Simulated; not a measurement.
# Sb2Cd2Br2S4, a composed functional: a self-consistent calculation at fixed positions

Program: an electronic-structure code (development build), plane waves with its own PAW datasets. The cell is strained, with displaced atoms. It was generated, and needn't be a real material.

## Input

Lengths are in Å, energies in eV and positions fractional. Keys for the starting density, mixing and convergence are left out.

```yaml
crystal:
  lattice:
    - [0.119017, 3.882117, -0.055086]
    - [6.784404, -1.745199, -0.005913]
    - [0.247951, 0.141023, -9.697502]
  atoms:
    - { symbol: Sb, position: [0.295625, 0.576703, 0.312534] }
    - { symbol: Sb, position: [0.69379, 0.426347, 0.68874] }
    - { symbol: Cd, position: [0.013837, 0.006941, 0.009649] }
    - { symbol: Cd, position: [0.989442, 0.000354, 0.495301] }
    - { symbol: Br, position: [0.382234, 0.723031, 0.922202] }
    - { symbol: Br, position: [0.65898, 0.285653, 0.072554] }
    - { symbol: S, position: [0.349148, 0.716601, 0.545565] }
    - { symbol: S, position: [0.641441, 0.290142, 0.458425] }
    - { symbol: S, position: [0.91772, 0.835238, 0.263518] }
    - { symbol: S, position: [0.07177, 0.149864, 0.744501] }
kpoints:
  mp_grid: { grid: [5, 3, 2], shift: [0.5, 0.5, 0.0] }
magnetization:
  spin_polarized: false
scf:
  occupations: { method: fermi_dirac }
  lower_state_search: "off"
hamiltonian:
  pseudopotentials: { kind: paw }
  xc: { exchange: r2scan, correlation: pbesol }
basis:
  ecutwfc: 500
```

## Result

- Free energy: -38809.5827 eV per cell, -3880.9583 eV per atom (its zero depends on the PAW datasets)
- Energy extrapolated to zero smearing: -38809.5827 eV per cell
- Valence electrons: 108
- k-points at the start of the run: 16
- Spin: not polarised

Electrons near each atom are the smooth valence density's integral over a sphere (radii in Å: Sb 1.40, Cd 1.40, Br 1.40, S 1.32). The spheres may overlap, only waves up to 11 Å⁻¹ are summed, and the values aren't ionic charges.

| Atom | Electrons |
|---|---|
| Sb 1 | 12.83 |
| Sb 2 | 12.80 |
| Cd 3 | 18.51 |
| Cd 4 | 18.61 |
| Br 5 | 6.09 |
| Br 6 | 6.11 |
| S 7 | 5.34 |
| S 8 | 5.36 |
| S 9 | 5.35 |
| S 10 | 5.26 |

Long-wave Fourier components of the smooth valence density, as the integral over the cell of the density times exp(-iG·r), in electrons:

| h k l | d, Å | Re | Im |
|---|---|---|---|
| 0 0 1 | 9.693 | -10.4 | -1.29 |
| 0 1 0 | 6.832 | 14.0 | -0.23 |
| 0 1 1 | 5.663 | 19.0 | -2.26 |
| 0 1 -1 | 5.509 | -2.65 | 0.09 |
| 0 0 2 | 4.847 | 21.5 | -0.44 |
| 0 1 2 | 4.008 | 27.3 | -1.90 |
| 0 1 -2 | 3.900 | 48.0 | -0.42 |
| 1 0 0 | 3.787 | 20.8 | 0.23 |
| 1 -1 0 | 3.673 | 23.8 | 0.45 |
| 1 0 1 | 3.571 | -8.76 | -3.74 |
| 1 0 -1 | 3.486 | 11.8 | 0.69 |
| 1 -1 1 | 3.456 | 11.4 | -1.40 |
| 0 2 0 | 3.416 | 25.3 | -1.18 |
| 1 -1 -1 | 3.414 | -10.0 | -0.53 |

This state isn't known to be the ground state.
